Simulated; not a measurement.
# La2Fe2As2O2, r2SCAN +U: a self-consistent calculation at fixed positions

Program: an electronic-structure code (development build), plane waves with its own PAW datasets. The cell matches entry 4107570 of the Crystallography Open Database, at 0.976 times its volume per atom.

## Input

Lengths are in Å, energies in eV and positions fractional. Keys for the starting density, mixing and convergence are left out.

```yaml
crystal:
  lattice:
    - [4.00217034, 0.0, 0.0]
    - [0.0, 4.00217034, 0.0]
    - [0.0, 0.0, 8.66907309]
  atoms:
    - { symbol: La, position: [0.25, 0.25, 0.14154] }
    - { symbol: La, position: [0.75, 0.75, 0.85846] }
    - { symbol: Fe, position: [0.75, 0.25, 0.5], spin: 4.0 }
    - { symbol: Fe, position: [0.25, 0.75, 0.5], spin: -4.0 }
    - { symbol: As, position: [0.25, 0.25, 0.6512] }
    - { symbol: As, position: [0.75, 0.75, 0.3488] }
    - { symbol: O, position: [0.75, 0.25, 0.0] }
    - { symbol: O, position: [0.25, 0.75, 0.0] }
kpoints:
  mp_grid: { grid: [5, 5, 2], shift: [0.0, 0.0, 0.5] }
magnetization:
  spin_polarized: true
scf:
  occupations: { method: fermi_dirac }
hamiltonian:
  pseudopotentials: { kind: paw }
  xc: r2scan
  hubbard:
    projectors: all-electron-ortho-atomic
    sites: [{ species: Fe, l: d, u_eff: 2.88 }]
basis:
  ecutwfc: 500
```

## Result

- Free energy: -32374.8618 eV per cell, -4046.8577 eV per atom (its zero depends on the PAW datasets)
- Energy extrapolated to zero smearing: -32374.8607 eV per cell
- Valence electrons: 96
- k-points at the start of the run: 25 (the crystal's symmetry wasn't imposed)
- Spin: collinear
- Total spin moment of the cell: about 0.0 μB

Electrons near each atom are the smooth valence density's integral over a sphere (radii in Å: La 1.40, Fe 1.40, As 1.40, O 0.95). The spheres may overlap, only waves up to 11 Å⁻¹ are summed, and the values aren't ionic charges. The spin moments are the program's own, from other spheres that don't overlap.

| Atom | Electrons | Spin moment, μB |
|---|---|---|
| La 1 | 8.30 | 0.00 |
| La 2 | 8.30 | 0.00 |
| Fe 3 | 15.70 | 3.05 |
| Fe 4 | 15.70 | -3.05 |
| As 5 | 14.52 | 0.00 |
| As 6 | 14.52 | 0.00 |
| O 7 | 5.77 | -0.01 |
| O 8 | 5.77 | 0.01 |

Long-wave Fourier components of the smooth valence density, as its integral over the cell times exp(-iG·r), in electrons:

| h k l | d, Å | Re | Im |
|---|---|---|---|
| 0 0 1 | 8.669 | -23.3 | 0.00 |
| 0 0 2 | 4.335 | 26.9 | 0.00 |
| 0 1 1 | 3.634 | 10.3 | 0.00 |
| 0 1 -1 | 3.634 | -10.3 | 0.00 |
| 1 0 1 | 3.634 | 10.3 | 0.00 |
| 1 0 -1 | 3.634 | -10.3 | 0.00 |
| 0 1 2 | 2.941 | -26.6 | 0.00 |
| 0 1 -2 | 2.941 | 26.6 | 0.00 |
| 1 0 2 | 2.941 | -26.6 | 0.00 |
| 1 0 -2 | 2.941 | 26.6 | 0.00 |
| 0 0 3 | 2.890 | -1.11 | 0.00 |
| 1 1 0 | 2.830 | 4.18 | 0.00 |
| 1 -1 0 | 2.830 | -4.18 | 0.00 |
| 1 1 1 | 2.690 | -6.16 | 0.00 |

This state isn't known to be the ground state.
